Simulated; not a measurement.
# Pd2Ga4La2, r2SCAN with spin-orbit coupling: a self-consistent calculation at fixed positions

Program: an electronic-structure code (development build), plane waves with its own PAW datasets. The cell is a known structure type with other elements put in, then strained and with its atoms displaced. It was generated, and needn't be a real material.

## Input

Lengths are in Å, energies in eV and positions fractional. Keys for the starting density, mixing and convergence are left out.

```yaml
crystal:
  lattice:
    - [4.461381, 0.107727, 0.015839]
    - [2.10724, -5.191739, 0.054174]
    - [-0.023916, 0.060943, -6.765782]
  atoms:
    - { symbol: Pd, position: [0.850718, 0.368199, 0.777957] }
    - { symbol: Pd, position: [0.162955, 0.596517, 0.227297] }
    - { symbol: Ga, position: [0.318305, 0.288258, 0.97152] }
    - { symbol: Ga, position: [0.651745, 0.714423, 0.432051] }
    - { symbol: Ga, position: [0.697466, 0.699192, 0.0678] }
    - { symbol: Ga, position: [0.389077, 0.219174, 0.548689] }
    - { symbol: La, position: [0.091873, 0.837221, 0.746275] }
    - { symbol: La, position: [0.894344, 0.183493, 0.258515] }
kpoints:
  mp_grid: { grid: [4, 4, 3], shift: [0.0, 0.0, 0.5] }
magnetization:
  noncollinear: true
  spin_orbit: true
scf:
  occupations: { method: methfessel_paxton, width: 0.0651 }
hamiltonian:
  pseudopotentials: { kind: paw_fr }
  xc: r2scan
basis:
  ecutwfc: 500
```

## Result

- Free energy: -41614.0397 eV per cell, -5201.7550 eV per atom (its zero depends on the PAW datasets)
- Energy extrapolated to zero smearing: -41614.0394 eV per cell
- Valence electrons: 110
- k-points at the start of the run: 26
- Spin: spinor wavefunctions, with every site's spin moment under 0.01 μB

Electrons near each atom are the smooth valence density's integral over a sphere (radii in Å: Pd 1.40, Ga 1.40, La 1.40). The spheres may overlap, only waves up to 11 Å⁻¹ are summed, and the values aren't ionic charges.

| Atom | Electrons |
|---|---|
| Pd 1 | 17.45 |
| Pd 2 | 17.64 |
| Ga 3 | 12.34 |
| Ga 4 | 12.18 |
| Ga 5 | 12.44 |
| Ga 6 | 12.07 |
| La 7 | 8.25 |
| La 8 | 8.32 |

Long-wave Fourier components of the smooth valence density, as its integral over the cell times exp(-iG·r), in electrons:

| h k l | d, Å | Re | Im |
|---|---|---|---|
| 0 0 1 | 6.765 | 4.89 | -4.26 |
| 0 1 0 | 5.240 | -22.8 | -3.42 |
| 0 1 -1 | 4.180 | -29.6 | -6.30 |
| 1 0 0 | 4.174 | 3.87 | 2.02 |
| 0 1 1 | 4.107 | 11.9 | 4.36 |
| 1 1 0 | 4.033 | -17.4 | -1.07 |
| 1 0 -1 | 3.553 | 12.4 | -3.30 |
| 1 0 1 | 3.552 | 2.66 | 0.36 |
| 1 1 -1 | 3.486 | -13.8 | -3.03 |
| 1 1 1 | 3.443 | 11.2 | 5.13 |
| 0 0 2 | 3.382 | -3.97 | -1.08 |
| 0 1 -2 | 2.866 | 5.88 | -1.06 |
| 0 1 2 | 2.819 | 11.8 | -3.12 |
| 1 -1 0 | 2.816 | 7.64 | -2.67 |

This state isn't known to be the ground state.
